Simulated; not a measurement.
# C2Dy2H2, r2SCAN: a self-consistent calculation at fixed positions

Program: an electronic-structure code (development build), plane waves with its own PAW datasets. The cell is a known structure type with other elements put in, at an estimated volume. It was generated, and needn't be a real material.

## Input

Lengths are in Å, energies in eV and positions fractional. Keys for the starting density, mixing and convergence are left out.

```yaml
crystal:
  lattice:
    - [3.63577071, 0.0, 0.0]
    - [0.0, 3.63577071, 0.0]
    - [0.0, 0.0, 5.98900854]
  atoms:
    - { symbol: C, position: [0.25, 0.25, 0.6526] }
    - { symbol: C, position: [0.75, 0.75, 0.3474] }
    - { symbol: Dy, position: [0.25, 0.25, 0.2091], spin: 5.0 }
    - { symbol: Dy, position: [0.75, 0.75, 0.7909], spin: 5.0 }
    - { symbol: H, position: [0.75, 0.25, 0.0] }
    - { symbol: H, position: [0.25, 0.75, 0.0] }
kpoints:
  mp_grid: { grid: [5, 5, 3], shift: [0.0, 0.0, 0.0] }
magnetization:
  spin_polarized: true
scf:
  occupations: { method: fermi_dirac, width: 0.0378 }
hamiltonian:
  pseudopotentials: { kind: paw }
  xc: r2scan
basis:
  ecutwfc: 500
```

## Result

- Free energy: -21769.1725 eV per cell, -3628.1954 eV per atom (its zero depends on the PAW datasets)
- Energy extrapolated to zero smearing: -21769.1675 eV per cell
- Valence electrons: 50
- k-points at the start of the run: 38 (the crystal's symmetry wasn't imposed)
- Spin: collinear
- Total spin moment of the cell: about 6.3 μB

Electrons near each atom are the smooth valence density's integral over a sphere (radii in Å: C 1.06, Dy 1.40, H 0.66). The spheres may overlap, only waves up to 11 Å⁻¹ are summed, and the values aren't ionic charges. The spin moments are the program's own, from other spheres that don't overlap.

| Atom | Electrons | Spin moment, μB |
|---|---|---|
| C 1 | 3.34 | -1.32 |
| C 2 | 3.34 | -1.32 |
| Dy 3 | 17.73 | 4.76 |
| Dy 4 | 17.73 | 4.76 |
| H 5 | 0.72 | -0.04 |
| H 6 | 0.72 | -0.05 |

Long-wave Fourier components of the smooth valence density, as its integral over the cell times exp(-iG·r), in electrons:

| h k l | d, Å | Re | Im |
|---|---|---|---|
| 0 0 1 | 5.989 | 6.54 | 0.00 |
| 0 1 1 | 3.108 | -20.8 | 0.00 |
| 0 1 -1 | 3.108 | 20.8 | 0.00 |
| 1 0 1 | 3.108 | -20.8 | 0.00 |
| 1 0 -1 | 3.108 | 20.8 | 0.00 |
| 0 0 2 | 2.994 | -21.8 | 0.00 |
| 1 1 0 | 2.571 | -24.6 | 0.00 |
| 1 -1 0 | 2.571 | 24.6 | 0.00 |
| 1 1 1 | 2.362 | -2.17 | 0.00 |
| 1 1 -1 | 2.362 | -2.17 | 0.00 |
| 1 -1 1 | 2.362 | 2.17 | 0.00 |
| 1 -1 -1 | 2.362 | 2.17 | 0.00 |
| 0 1 2 | 2.311 | -12.8 | 0.00 |
| 0 1 -2 | 2.311 | 12.8 | 0.00 |

This state isn't known to be the ground state. An open f shell has many self-consistent states, and a run often ends in a higher one.
